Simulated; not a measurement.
# DyO6ReBa2, a composed functional: a self-consistent calculation at fixed positions

Program: an electronic-structure code (development build), plane waves with its own PAW datasets. The cell is strained, with displaced atoms. It was generated, and needn't be a real material.

## Input

Lengths are in Å, energies in eV and positions fractional. Keys for the starting density, mixing and convergence are left out.

```yaml
crystal:
  lattice:
    - [0.038185, 4.24031, 4.416752]
    - [4.193628, 0.027615, 4.427322]
    - [4.175751, 4.233002, 0.045493]
  atoms:
    - { symbol: Dy, position: [0.498337, 0.520557, 0.465901] }
    - { symbol: O, position: [0.734547, 0.282822, 0.21555] }
    - { symbol: O, position: [0.27377, 0.761354, 0.213708] }
    - { symbol: O, position: [0.264558, 0.77578, 0.710042] }
    - { symbol: O, position: [0.770571, 0.237412, 0.740926] }
    - { symbol: O, position: [0.258325, 0.268375, 0.733124] }
    - { symbol: O, position: [0.7735, 0.737287, 0.24399] }
    - { symbol: Re, position: [0.007127, 0.003225, 0.967458] }
    - { symbol: Ba, position: [0.256106, 0.257223, 0.240609] }
    - { symbol: Ba, position: [0.758176, 0.710702, 0.800454] }
kpoints:
  mp_grid: { grid: [4, 4, 4], shift: [0.0, 0.5, 0.0] }
magnetization:
  spin_polarized: false
scf:
  occupations: { method: fermi_dirac, width: 0.0206 }
  lower_state_search: "off"
hamiltonian:
  pseudopotentials: { kind: paw }
  xc: { exchange: pbe, correlation: lyp }
basis:
  ecutwfc: 420
```

## Result

- Free energy: -36754.8528 eV per cell, -3675.4853 eV per atom (its zero depends on the PAW datasets)
- Energy extrapolated to zero smearing: -36754.8343 eV per cell
- Valence electrons: 91
- k-points at the start of the run: 32
- Spin: not polarised

Electrons near each atom are the smooth valence density's integral over a sphere (radii in Å: Dy 1.40, O 0.95, Re 1.40, Ba 1.40). The spheres may overlap, only waves up to 11 Å⁻¹ are summed, and the values aren't ionic charges.

| Atom | Electrons |
|---|---|
| Dy 1 | 18.57 |
| O 2 | 5.69 |
| O 3 | 5.70 |
| O 4 | 5.70 |
| O 5 | 5.67 |
| O 6 | 5.62 |
| O 7 | 5.63 |
| Re 8 | 13.52 |
| Ba 9 | 7.35 |
| Ba 10 | 7.40 |

Long-wave Fourier components of the smooth valence density, as its integral over the cell times exp(-iG·r), in electrons:

| h k l | d, Å | Re | Im |
|---|---|---|---|
| 1 1 1 | 4.960 | -5.06 | 0.02 |
| 0 1 0 | 4.918 | -7.04 | 1.75 |
| 1 0 0 | 4.901 | -5.40 | -0.71 |
| 0 0 1 | 4.892 | -1.98 | -1.41 |
| 1 1 0 | 4.399 | 25.3 | -5.31 |
| 1 0 1 | 4.223 | 25.0 | 9.15 |
| 0 1 1 | 4.165 | 25.0 | 5.12 |
| 2 1 1 | 3.059 | 18.8 | 4.36 |
| 1 2 1 | 3.045 | 18.8 | 2.62 |
| 0 1 -1 | 3.034 | 16.8 | -6.26 |
| 1 0 -1 | 3.005 | 17.9 | -2.88 |
| 1 1 2 | 2.973 | 17.4 | 1.56 |
| 1 -1 0 | 2.958 | 18.1 | -0.53 |
| 2 2 1 | 2.646 | -4.14 | 0.67 |

This state isn't known to be the ground state.
